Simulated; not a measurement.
# Cr6As4, r2SCAN: a self-consistent calculation at fixed positions

Program: an electronic-structure code (development build), plane waves with its own PAW datasets. The cell is a known structure type with other elements put in, then strained and with its atoms displaced. It was generated, and needn't be a real material.

## Input

Lengths are in Å, energies in eV and positions fractional. Keys for the starting density, mixing and convergence are left out.

```yaml
crystal:
  lattice:
    - [0.119705, 3.406169, 0.01659]
    - [5.578516, -1.48885, 0.040476]
    - [0.609816, -0.015018, -8.372715]
  atoms:
    - { symbol: Cr, position: [0.37061, 0.753715, 0.957368] }
    - { symbol: Cr, position: [0.628513, 0.247691, 0.034048] }
    - { symbol: Cr, position: [0.78677, 0.56019, 0.664781] }
    - { symbol: Cr, position: [0.210127, 0.443601, 0.335453] }
    - { symbol: As, position: [0.616381, 0.23205, 0.558047] }
    - { symbol: As, position: [0.388686, 0.764822, 0.450039] }
    - { symbol: Cr, position: [0.064959, 0.06529, 0.71962] }
    - { symbol: Cr, position: [0.963425, 0.937659, 0.279669] }
    - { symbol: As, position: [0.203495, 0.402258, 0.855327] }
    - { symbol: As, position: [0.787984, 0.584969, 0.13782] }
kpoints:
  mp_grid: { grid: [5, 3, 2], shift: [0.0, 0.0, 0.0] }
magnetization:
  spin_polarized: false
scf:
  occupations: { method: fermi_dirac }
  lower_state_search: "off"
hamiltonian:
  pseudopotentials: { kind: paw }
  xc: r2scan
basis:
  ecutwfc: 500
```

## Result

- Free energy: -39743.2278 eV per cell, -3974.3228 eV per atom (its zero depends on the PAW datasets)
- Energy extrapolated to zero smearing: -39742.8821 eV per cell
- Valence electrons: 144
- k-points at the start of the run: 16
- Spin: not polarised

Electrons near each atom are the smooth valence density's integral over a sphere (radii in Å: Cr 1.40, As 1.40). The spheres may overlap, only waves up to 11 Å⁻¹ are summed, and the values aren't ionic charges.

| Atom | Electrons |
|---|---|
| Cr 1 | 13.41 |
| Cr 2 | 13.53 |
| Cr 3 | 13.65 |
| Cr 4 | 13.60 |
| As 5 | 14.64 |
| As 6 | 14.61 |
| Cr 7 | 13.47 |
| Cr 8 | 13.29 |
| As 9 | 14.84 |
| As 10 | 14.80 |

Long-wave Fourier components of the smooth valence density, as its integral over the cell times exp(-iG·r), in electrons:

| h k l | d, Å | Re | Im |
|---|---|---|---|
| 0 0 1 | 8.377 | -1.58 | 1.75 |
| 0 1 0 | 5.616 | -19.2 | -0.80 |
| 0 1 1 | 4.810 | 6.95 | -0.46 |
| 0 1 -1 | 4.532 | -22.8 | -1.07 |
| 0 0 2 | 4.189 | 1.99 | -0.17 |
| 0 1 2 | 3.466 | -10.8 | 1.21 |
| 1 0 0 | 3.322 | -0.68 | -1.28 |
| 0 1 -2 | 3.259 | 5.39 | 0.54 |
| 1 -1 0 | 3.189 | -1.51 | -1.32 |
| 1 0 1 | 3.099 | 3.59 | -0.16 |
| 1 0 -1 | 3.077 | -4.52 | 1.50 |
| 1 -1 -1 | 3.007 | -1.49 | -0.71 |
| 1 -1 1 | 2.954 | 0.83 | -0.86 |
| 0 2 0 | 2.808 | -3.13 | -0.14 |

This state isn't known to be the ground state.
